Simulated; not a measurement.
# H2Si2La, a composed functional: a self-consistent calculation at fixed positions

Program: an electronic-structure code (development build), plane waves with its own PAW datasets. The cell is a known structure type with other elements put in, then strained and with its atoms displaced. It was generated, and needn't be a real material.

## Input

Lengths are in Å, energies in eV and positions fractional. Keys for the starting density, mixing and convergence are left out.

```yaml
crystal:
  lattice:
    - [0.024167, 4.040928, 0.018578]
    - [3.930407, 0.024167, -0.042812]
    - [2.028152, 2.010475, -4.753257]
  atoms:
    - { symbol: H, position: [0.760866, 0.247736, 0.501151] }
    - { symbol: H, position: [0.233238, 0.752795, 0.500699] }
    - { symbol: Si, position: [0.388914, 0.392976, 0.211079] }
    - { symbol: Si, position: [0.591804, 0.606521, 0.785848] }
    - { symbol: La, position: [0.003587, 0.986864, 0.009252] }
kpoints:
  mp_grid: { grid: [5, 5, 4], shift: [0.0, 0.5, 0.5] }
magnetization:
  spin_polarized: false
scf:
  occupations: { method: gaussian, width: 0.0113 }
  lower_state_search: "off"
hamiltonian:
  pseudopotentials: { kind: paw }
  xc:
    exchange: { pbe: { weight: 1.0, kappa: 0.777, mu: 0.1238 } }
    correlation: { pbe: { weight: 1.0, beta: 0.0682 } }
basis:
  ecutwfc: 420
```

## Result

- Free energy: -7417.4478 eV per cell, -1483.4896 eV per atom (its zero depends on the PAW datasets)
- Energy extrapolated to zero smearing: -7417.4478 eV per cell
- Valence electrons: 21
- k-points at the start of the run: 50
- Spin: not polarised

Electrons near each atom are the smooth valence density's integral over a sphere (radii in Å: H 0.66, Si 1.40, La 1.40). The spheres may overlap, only waves up to 11 Å⁻¹ are summed, and the values aren't ionic charges.

| Atom | Electrons |
|---|---|
| H 1 | 0.48 |
| H 2 | 0.48 |
| Si 3 | 3.58 |
| Si 4 | 3.55 |
| La 5 | 8.33 |

Long-wave Fourier components of the smooth valence density, as its integral over the cell times exp(-iG·r), in electrons:

| h k l | d, Å | Re | Im |
|---|---|---|---|
| 0 0 1 | 4.740 | 6.65 | -0.40 |
| 1 0 0 | 3.730 | 2.72 | -0.31 |
| 1 0 1 | 3.704 | 2.57 | -0.65 |
| 0 1 1 | 3.658 | 2.58 | 0.11 |
| 0 1 0 | 3.603 | 2.58 | 0.44 |
| 1 1 1 | 2.834 | 4.10 | 0.12 |
| 1 -1 0 | 2.800 | 3.91 | -0.27 |
| 1 0 -1 | 2.501 | 2.96 | 0.10 |
| 0 1 2 | 2.489 | 3.06 | -0.09 |
| 1 0 2 | 2.478 | 3.08 | -0.36 |
| 1 1 2 | 2.442 | 3.91 | -0.11 |
| 0 1 -1 | 2.437 | 2.81 | 0.36 |
| 1 -1 -1 | 2.434 | 3.92 | -0.06 |
| 1 1 0 | 2.423 | 3.88 | 0.20 |

This state isn't known to be the ground state.
